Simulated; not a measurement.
# Be2Li2P2, PBE: a self-consistent calculation at fixed positions

Program: an electronic-structure code (development build), plane waves with its own PAW datasets. The cell matches entry 9008325 of the Crystallography Open Database, at 1.028 times its volume per atom.

## Input

Lengths are in Å, energies in eV and positions fractional. Keys for the starting density, mixing and convergence are left out.

```yaml
crystal:
  lattice:
    - [3.650301, 0.0, 0.0]
    - [0.0, 3.650301, 0.0]
    - [0.0, 0.0, 6.087535]
  atoms:
    - { symbol: Be, position: [0.0, 0.0, 0.0] }
    - { symbol: Be, position: [0.5, 0.5, 0.0] }
    - { symbol: Li, position: [0.5, 0.0, 0.659] }
    - { symbol: Li, position: [0.0, 0.5, 0.341] }
    - { symbol: P, position: [0.5, 0.0, 0.219] }
    - { symbol: P, position: [0.0, 0.5, 0.781] }
kpoints:
  mp_grid: { grid: [5, 5, 3], shift: [0.0, 0.0, 0.5] }
magnetization:
  spin_polarized: false
scf:
  occupations: { method: cold, width: 0.0404 }
  lower_state_search: "off"
hamiltonian:
  pseudopotentials: { kind: paw }
  xc: pbe
basis:
  ecutwfc: 420
```

## Result

- Free energy: -2109.7832 eV per cell, -351.6305 eV per atom (its zero depends on the PAW datasets)
- Energy extrapolated to zero smearing: -2109.7832 eV per cell
- Valence electrons: 20
- k-points at the start of the run: 12
- Spin: not polarised

Electrons near each atom are the smooth valence density's integral over a sphere (radii in Å: Be 1.31, Li 1.40, P 1.39). The spheres may overlap, only waves up to 11 Å⁻¹ are summed, and the values aren't ionic charges.

| Atom | Electrons |
|---|---|
| Be 1 | 2.13 |
| Be 2 | 2.13 |
| Li 3 | 2.72 |
| Li 4 | 2.72 |
| P 5 | 4.71 |
| P 6 | 4.71 |

Long-wave Fourier components of the smooth valence density, as its integral over the cell times exp(-iG·r), in electrons:

| h k l | d, Å | Re | Im |
|---|---|---|---|
| 0 0 1 | 6.088 | 1.75 | 0.00 |
| 0 1 1 | 3.131 | 0.00 | -0.81 |
| 0 1 -1 | 3.131 | 0.00 | 0.81 |
| 1 0 1 | 3.131 | 0.00 | 0.81 |
| 1 0 -1 | 3.131 | 0.00 | -0.81 |
| 0 0 2 | 3.044 | -3.90 | 0.00 |
| 1 1 0 | 2.581 | -5.15 | 0.00 |
| 1 -1 0 | 2.581 | -5.15 | 0.00 |
| 1 1 1 | 2.376 | 1.89 | 0.00 |
| 1 1 -1 | 2.376 | 1.89 | 0.00 |
| 1 -1 1 | 2.376 | 1.89 | 0.00 |
| 1 -1 -1 | 2.376 | 1.89 | 0.00 |
| 0 1 2 | 2.338 | 0.00 | -3.61 |
| 0 1 -2 | 2.338 | 0.00 | 3.61 |

This state isn't known to be the ground state.
